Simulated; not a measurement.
# As2Ni2Yb, a composed functional: a self-consistent calculation at fixed positions

Program: an electronic-structure code (development build), plane waves with its own PAW datasets. The cell is a known structure type with other elements put in, at an estimated volume. It was generated, and needn't be a real material.

## Input

Lengths are in Å, energies in eV and positions fractional. Keys for the starting density, mixing and convergence are left out.

```yaml
crystal:
  lattice:
    - [0.0, 3.889313, 0.0]
    - [3.889313, 0.0, 0.0]
    - [1.944657, 1.944657, -4.702653]
  atoms:
    - { symbol: As, position: [0.375, 0.375, 0.25] }
    - { symbol: As, position: [0.625, 0.625, 0.75] }
    - { symbol: Ni, position: [0.75, 0.25, 0.5] }
    - { symbol: Ni, position: [0.25, 0.75, 0.5] }
    - { symbol: Yb, position: [0.0, 0.0, 0.0] }
kpoints:
  mp_grid: { grid: [3, 3, 2], shift: [0, 0, 0] }
magnetization:
  spin_polarized: false
scf:
  occupations: { method: fermi_dirac }
hamiltonian:
  pseudopotentials: { kind: paw }
  xc:
    exchange: pbe
    correlation: pbe
    exx: { coeff: 0.488, omega: 0.232 }
basis:
  ecutwfc: 420
```

## Result

The hybrid ran on the mesh above. Its free energy and density were then corrected to a 5×5×4 mesh, by adding the change that a PBE run showed between the two meshes.

- Free energy: -35185.4277 eV per cell, -7037.0855 eV per atom (its zero depends on the PAW datasets)
- Valence electrons: 90
- k-points at the start of the run: 8
- Spin: not polarised

Electrons near each atom are the smooth valence density's integral over a sphere (radii in Å: As 1.40, Ni 1.38, Yb 1.40). The spheres may overlap, only waves up to 11 Å⁻¹ are summed, and the values aren't ionic charges.

| Atom | Electrons |
|---|---|
| As 1 | 14.66 |
| As 2 | 14.66 |
| Ni 3 | 18.39 |
| Ni 4 | 18.39 |
| Yb 5 | 22.30 |

Long-wave Fourier components of the smooth valence density, as its integral over the cell times exp(-iG·r), in electrons:

| h k l | d, Å | Re | Im |
|---|---|---|---|
| 0 0 1 | 4.703 | -11.9 | 0.00 |
| 0 1 0 | 3.594 | 2.47 | 0.00 |
| 0 1 1 | 3.594 | 2.46 | 0.00 |
| 1 0 0 | 3.594 | 2.47 | 0.00 |
| 1 0 1 | 3.594 | 2.46 | 0.00 |
| 1 1 1 | 2.750 | 8.23 | 0.00 |
| 1 -1 0 | 2.750 | 8.24 | 0.00 |
| 0 1 2 | 2.441 | 26.6 | 0.00 |
| 0 1 -1 | 2.441 | 26.6 | 0.00 |
| 1 0 2 | 2.441 | 26.6 | 0.00 |
| 1 0 -1 | 2.441 | 26.6 | 0.00 |
| 1 1 2 | 2.374 | 38.2 | 0.00 |
| 1 -1 1 | 2.374 | 38.2 | 0.00 |
| 1 -1 -1 | 2.374 | 38.2 | 0.00 |

This state isn't known to be the ground state.
